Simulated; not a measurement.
# Yb2Ni2Si2, a composed functional: a self-consistent calculation at fixed positions

Program: an electronic-structure code (development build), plane waves with its own PAW datasets. The cell is a known structure type with other elements put in, at an estimated volume. It was generated, and needn't be a real material.

## Input

Lengths are in Å, energies in eV and positions fractional. Keys for the starting density, mixing and convergence are left out.

```yaml
crystal:
  lattice:
    - [4.03460123, 0.0, 0.0]
    - [-2.01730062, 3.49406843, 0.0]
    - [0.0, 0.0, 7.71351331]
  atoms:
    - { symbol: Yb, position: [0.0, 0.0, 0.0], spin: 1.0 }
    - { symbol: Yb, position: [0.0, 0.0, 0.5], spin: 1.0 }
    - { symbol: Ni, position: [0.3333, 0.6667, 0.25], spin: 2.0 }
    - { symbol: Ni, position: [0.6666, 0.3333, 0.75], spin: 2.0 }
    - { symbol: Si, position: [0.3333, 0.6667, 0.75], spin: 0.0 }
    - { symbol: Si, position: [0.6666, 0.3333, 0.25], spin: 0.0 }
kpoints:
  mp_grid: { grid: [5, 5, 3], shift: [0, 0, 0] }
magnetization:
  spin_polarized: true
scf:
  occupations: { method: fermi_dirac, width: 0.1257 }
hamiltonian:
  pseudopotentials: { kind: paw }
  xc:
    exchange: pbe
    correlation: pbe
    exx: { coeff: 0.485, omega: 0.311 }
basis:
  ecutwfc: 420
```

## Result

- Free energy: -40537.5819 eV per cell, -6756.2636 eV per atom (its zero depends on the PAW datasets)
- Energy extrapolated to zero smearing: -40537.5255 eV per cell
- Valence electrons: 92
- k-points at the start of the run: 18
- Spin: collinear
- Total spin moment of the cell: about 4.0 μB

Electrons near each atom are the smooth valence density's integral over a sphere (radii in Å: Yb 1.40, Ni 1.38, Si 1.40). The spheres may overlap, only waves up to 11 Å⁻¹ are summed, and the values aren't ionic charges. The spin moments are the program's own, from other spheres that don't overlap.

| Atom | Electrons | Spin moment, μB |
|---|---|---|
| Yb 1 | 21.77 | 0.99 |
| Yb 2 | 21.77 | 0.99 |
| Ni 3 | 17.80 | 1.00 |
| Ni 4 | 17.80 | 1.00 |
| Si 5 | 3.61 | 0.01 |
| Si 6 | 3.61 | 0.01 |

Long-wave Fourier components of the smooth valence density, as the integral over the cell of the density times exp(-iG·r), in electrons:

| h k l | d, Å | Re | Im |
|---|---|---|---|
| 0 0 2 | 3.857 | 2.74 | 0.00 |
| 0 1 0 | 3.494 | 19.1 | 0.00 |
| 1 0 0 | 3.494 | 19.1 | -0.01 |
| 1 -1 0 | 3.494 | 19.1 | -0.01 |
| 0 1 1 | 3.183 | 21.9 | 0.00 |
| 0 1 -1 | 3.183 | -21.9 | 0.00 |
| 1 0 1 | 3.183 | -21.9 | -0.01 |
| 1 0 -1 | 3.183 | 21.9 | 0.01 |
| 1 -1 1 | 3.183 | 21.9 | 0.01 |
| 1 -1 -1 | 3.183 | -21.9 | -0.01 |
| 0 1 2 | 2.589 | 42.6 | 0.00 |
| 0 1 -2 | 2.589 | 42.6 | 0.00 |
| 1 0 2 | 2.589 | 42.6 | 0.00 |
| 1 0 -2 | 2.589 | 42.6 | 0.00 |

This state isn't known to be the ground state.
